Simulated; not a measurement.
# Na2, LDA: a self-consistent calculation at fixed positions

Program: an electronic-structure code (development build), plane waves with its own PAW datasets. The cell is a known structure type with other elements put in, then strained and with its atoms displaced. It was generated, and needn't be a real material.

## Input

Lengths are in Å, energies in eV and positions fractional. Keys for the starting density, mixing and convergence are left out.

```yaml
crystal:
  lattice:
    - [3.223892, 0.061904, 0.026124]
    - [-1.558336, 2.786395, -0.012261]
    - [0.04084, 0.001446, 5.063466]
  atoms:
    - { symbol: Na, position: [0.349843, 0.646454, 0.334963] }
    - { symbol: Na, position: [0.628061, 0.199028, 0.777903] }
kpoints:
  mp_grid: { grid: [6, 6, 4], shift: [0.0, 0.5, 0.5] }
magnetization:
  spin_polarized: false
scf:
  occupations: { method: gaussian, width: 0.2968 }
  lower_state_search: "off"
hamiltonian:
  pseudopotentials: { kind: paw }
  xc: lda
basis:
  ecutwfc: 420
```

## Result

- Free energy: -2932.7907 eV per cell, -1466.3954 eV per atom (its zero depends on the PAW datasets)
- Energy extrapolated to zero smearing: -2932.7766 eV per cell
- Valence electrons: 18
- k-points at the start of the run: 72
- Spin: not polarised

Electrons near each atom are the smooth valence density's integral over a sphere (radii in Å: Na 1.40). The spheres may overlap, only waves up to 11 Å⁻¹ are summed, and the values aren't ionic charges.

| Atom | Electrons |
|---|---|
| Na 1 | 8.40 |
| Na 2 | 8.40 |

Long-wave Fourier components of the smooth valence density, as its integral over the cell times exp(-iG·r), in electrons:

| h k l | d, Å | Re | Im |
|---|---|---|---|
| 0 0 1 | 5.063 | -2.63 | 0.97 |
| 1 0 0 | 2.844 | -8.26 | -0.57 |
| 0 1 0 | 2.816 | -1.87 | -0.99 |
| 1 -1 0 | 2.752 | -7.58 | 3.35 |
| 0 0 2 | 2.531 | -8.71 | 7.48 |
| 1 0 1 | 2.495 | -7.48 | 2.19 |
| 1 0 -1 | 2.464 | 9.58 | 4.32 |
| 0 1 1 | 2.461 | 12.0 | 1.58 |
| 0 1 -1 | 2.461 | -7.60 | -8.48 |
| 1 -1 1 | 2.432 | 7.44 | -7.22 |
| 1 -1 -1 | 2.404 | -7.53 | 0.46 |
| 1 0 2 | 1.904 | 7.14 | -5.31 |
| 0 1 2 | 1.883 | -1.89 | 0.43 |
| 0 1 -2 | 1.882 | 1.86 | 4.70 |

This state isn't known to be the ground state.
